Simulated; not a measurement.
# Zn2CuAs2O8, r2SCAN: a self-consistent calculation at fixed positions

Program: an electronic-structure code (development build), plane waves with its own PAW datasets. The cell is a slab in vacuum. It was generated, and needn't be a real material.

## Input

Lengths are in Å, energies in eV and positions fractional. Keys for the starting density, mixing and convergence are left out.

```yaml
crystal:
  lattice:
    - [5.012209, 0.0, 0.0]
    - [0.532889, 6.609857, 0.0]
    - [0.0, 0.0, 20.34164871]
  atoms:
    - { symbol: Zn, position: [0.939741, 0.027863, 0.54454173] }
    - { symbol: Zn, position: [0.645175, 0.741094, 0.44702088] }
    - { symbol: Cu, position: [0.310774, 0.365406, 0.49770943] }
    - { symbol: As, position: [0.804128, 0.229246, 0.4178619] }
    - { symbol: As, position: [0.790364, 0.497051, 0.5793305] }
    - { symbol: O, position: [0.147897, 0.312358, 0.42037927] }
    - { symbol: O, position: [0.481974, 0.457766, 0.5821381] }
    - { symbol: O, position: [0.756193, 0.022637, 0.46623364] }
    - { symbol: O, position: [0.869804, 0.734142, 0.53143787] }
    - { symbol: O, position: [0.353937, 0.959912, 0.55414884] }
    - { symbol: O, position: [0.234463, 0.794626, 0.43499412] }
    - { symbol: O, position: [0.656467, 0.463139, 0.4503127] }
    - { symbol: O, position: [0.959108, 0.302793, 0.54388686] }
kpoints:
  mp_grid: { grid: [4, 3, 1], shift: [0.5, 0.0, 0.0] }
magnetization:
  spin_polarized: false
scf:
  occupations: { method: fermi_dirac }
  lower_state_search: "off"
hamiltonian:
  pseudopotentials: { kind: paw }
  xc: r2scan
efield:
  axis: 3
  dipole_correction: true
  amplitude: -0.116
basis:
  ecutwfc: 500
```

## Result

- Free energy: -27544.1940 eV per cell, -2118.7842 eV per atom (its zero depends on the PAW datasets)
- Energy extrapolated to zero smearing: -27544.0031 eV per cell
- Valence electrons: 121
- k-points at the start of the run: 6
- Spin: not polarised

Electrons near each atom are the smooth valence density's integral over a sphere (radii in Å: Zn 1.40, Cu 1.40, As 1.40, O 0.95). The spheres may overlap, only waves up to 11 Å⁻¹ are summed, and the values aren't ionic charges.

| Atom | Electrons |
|---|---|
| Zn 1 | 11.95 |
| Zn 2 | 11.58 |
| Cu 3 | 18.71 |
| As 4 | 15.13 |
| As 5 | 16.00 |
| O 6 | 5.64 |
| O 7 | 5.84 |
| O 8 | 5.84 |
| O 9 | 5.63 |
| O 10 | 5.31 |
| O 11 | 5.30 |
| O 12 | 5.77 |
| O 13 | 5.91 |

Long-wave Fourier components of the smooth valence density, as its integral over the cell times exp(-iG·r), in electrons:

| h k l | d, Å | Re | Im |
|---|---|---|---|
| 0 0 1 | 20.342 | -112 | -1.68 |
| 0 0 2 | 10.171 | 87.6 | 2.78 |
| 0 0 3 | 6.780 | -54.2 | -2.92 |
| 0 1 0 | 6.610 | -16.2 | -19.4 |
| 0 1 1 | 6.286 | 11.3 | 13.1 |
| 0 1 -1 | 6.286 | 17.2 | 22.0 |
| 0 1 2 | 5.542 | -4.94 | -5.77 |
| 0 1 -2 | 5.542 | -13.6 | -19.5 |
| 0 0 4 | 5.085 | 20.2 | 2.07 |
| 1 0 0 | 4.996 | 5.35 | 20.1 |
| 1 0 1 | 4.852 | -4.45 | -15.7 |
| 1 0 -1 | 4.852 | -4.95 | -18.8 |
| 0 1 3 | 4.733 | -0.35 | 0.52 |
| 0 1 -3 | 4.733 | 6.38 | 12.7 |

This state isn't known to be the ground state.
